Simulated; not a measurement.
# B2P2, r2SCAN: a self-consistent calculation at fixed positions

Program: an electronic-structure code (development build), plane waves with its own PAW datasets. The cell is a slab in vacuum. It was generated, and needn't be a real material.

## Input

Lengths are in Å, energies in eV and positions fractional. Keys for the starting density, mixing and convergence are left out.

```yaml
crystal:
  lattice:
    - [3.158592, 0.0, 0.0]
    - [-0.05903, -3.265185, 0.0]
    - [0.0, 0.0, 14.228881]
  atoms:
    - { symbol: B, position: [0.754169, 0.261017, 0.078372] }
    - { symbol: B, position: [0.240681, 0.743201, 0.234471] }
    - { symbol: P, position: [0.25011, 0.771336, 0.080332] }
    - { symbol: P, position: [0.750555, 0.272551, 0.24102] }
kpoints:
  mp_grid: { grid: [6, 6, 1], shift: [0.0, 0.0, 0.0] }
magnetization:
  spin_polarized: false
scf:
  occupations: { method: fermi_dirac }
  lower_state_search: "off"
hamiltonian:
  pseudopotentials: { kind: paw }
  xc: r2scan
basis:
  ecutwfc: 500
```

## Result

- Free energy: -1827.0989 eV per cell, -456.7747 eV per atom (its zero depends on the PAW datasets)
- Energy extrapolated to zero smearing: -1827.0735 eV per cell
- Valence electrons: 16
- k-points at the start of the run: 20
- Spin: not polarised

Electrons near each atom are the smooth valence density's integral over a sphere (radii in Å: B 1.15, P 1.39). The spheres may overlap, only waves up to 11 Å⁻¹ are summed, and the values aren't ionic charges.

| Atom | Electrons |
|---|---|
| B 1 | 2.49 |
| B 2 | 2.54 |
| P 3 | 4.52 |
| P 4 | 4.48 |

Long-wave Fourier components of the smooth valence density, as its integral over the cell times exp(-iG·r), in electrons:

| h k l | d, Å | Re | Im |
|---|---|---|---|
| 0 0 1 | 14.229 | 7.26 | -11.3 |
| 0 0 2 | 7.114 | -3.01 | -6.60 |
| 0 0 3 | 4.743 | -0.78 | -0.12 |
| 0 0 4 | 3.557 | 2.14 | -2.47 |
| 0 1 0 | 3.265 | -0.19 | 0.02 |
| 0 1 1 | 3.183 | -0.11 | 0.74 |
| 0 1 -1 | 3.183 | 0.36 | 0.20 |
| 1 0 0 | 3.158 | 0.13 | -0.01 |
| 1 0 1 | 3.083 | 0.27 | -0.55 |
| 1 0 -1 | 3.083 | -0.18 | -0.33 |
| 0 1 2 | 2.968 | 0.81 | 0.51 |
| 0 1 -2 | 2.968 | -0.03 | 0.68 |
| 1 0 2 | 2.886 | -0.45 | -0.60 |
| 1 0 -2 | 2.886 | 0.33 | -0.51 |

This state isn't known to be the ground state.
